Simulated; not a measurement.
# TlCl, PBE: a self-consistent calculation at fixed positions

Program: an electronic-structure code (development build), plane waves with its own PAW datasets. The cell is a known structure type with other elements put in, then strained and with its atoms displaced. It was generated, and needn't be a real material.

## Input

Lengths are in Å, energies in eV and positions fractional. Keys for the starting density, mixing and convergence are left out.

```yaml
crystal:
  lattice:
    - [3.842691, -0.126221, 0.099914]
    - [-0.126221, 4.056852, 0.036919]
    - [0.099914, 0.036919, 3.954017]
  atoms:
    - { symbol: Tl, position: [0.016647, 0.023717, 0.043866] }
    - { symbol: Cl, position: [0.484471, 0.504458, 0.496103] }
kpoints:
  mp_grid: { grid: [5, 5, 5], shift: [0.0, 0.5, 0.5] }
magnetization:
  spin_polarized: false
scf:
  occupations: { method: fermi_dirac }
  lower_state_search: "off"
hamiltonian:
  pseudopotentials: { kind: paw }
  xc: pbe
basis:
  ecutwfc: 420
```

## Result

- Free energy: -12525.5940 eV per cell, -6262.7970 eV per atom (its zero depends on the PAW datasets)
- Energy extrapolated to zero smearing: -12525.5940 eV per cell
- Valence electrons: 20
- k-points at the start of the run: 63
- Spin: not polarised

Electrons near each atom are the smooth valence density's integral over a sphere (radii in Å: Tl 1.40, Cl 1.28). The spheres may overlap, only waves up to 11 Å⁻¹ are summed, and the values aren't ionic charges.

| Atom | Electrons |
|---|---|
| Tl 1 | 11.10 |
| Cl 2 | 6.15 |

Long-wave Fourier components of the smooth valence density, as its integral over the cell times exp(-iG·r), in electrons:

| h k l | d, Å | Re | Im |
|---|---|---|---|
| 0 1 0 | 4.050 | 3.85 | -1.17 |
| 0 0 1 | 3.950 | 3.58 | -2.48 |
| 1 0 0 | 3.833 | 3.83 | -1.34 |
| 1 -1 0 | 2.878 | 9.91 | 0.71 |
| 0 1 1 | 2.858 | 9.27 | -2.70 |
| 1 0 1 | 2.825 | 9.22 | -2.00 |
| 0 1 -1 | 2.798 | 9.52 | 0.64 |
| 1 1 0 | 2.698 | 8.90 | -1.32 |
| 1 0 -1 | 2.682 | 8.93 | 1.25 |
| 1 -1 1 | 2.353 | 2.83 | -1.50 |
| 1 -1 -1 | 2.300 | 2.65 | 1.35 |
| 1 1 1 | 2.282 | 2.21 | -2.65 |
| 1 1 -1 | 2.177 | 2.75 | 0.02 |
| 0 2 0 | 2.025 | 5.18 | -1.23 |

This state isn't known to be the ground state.
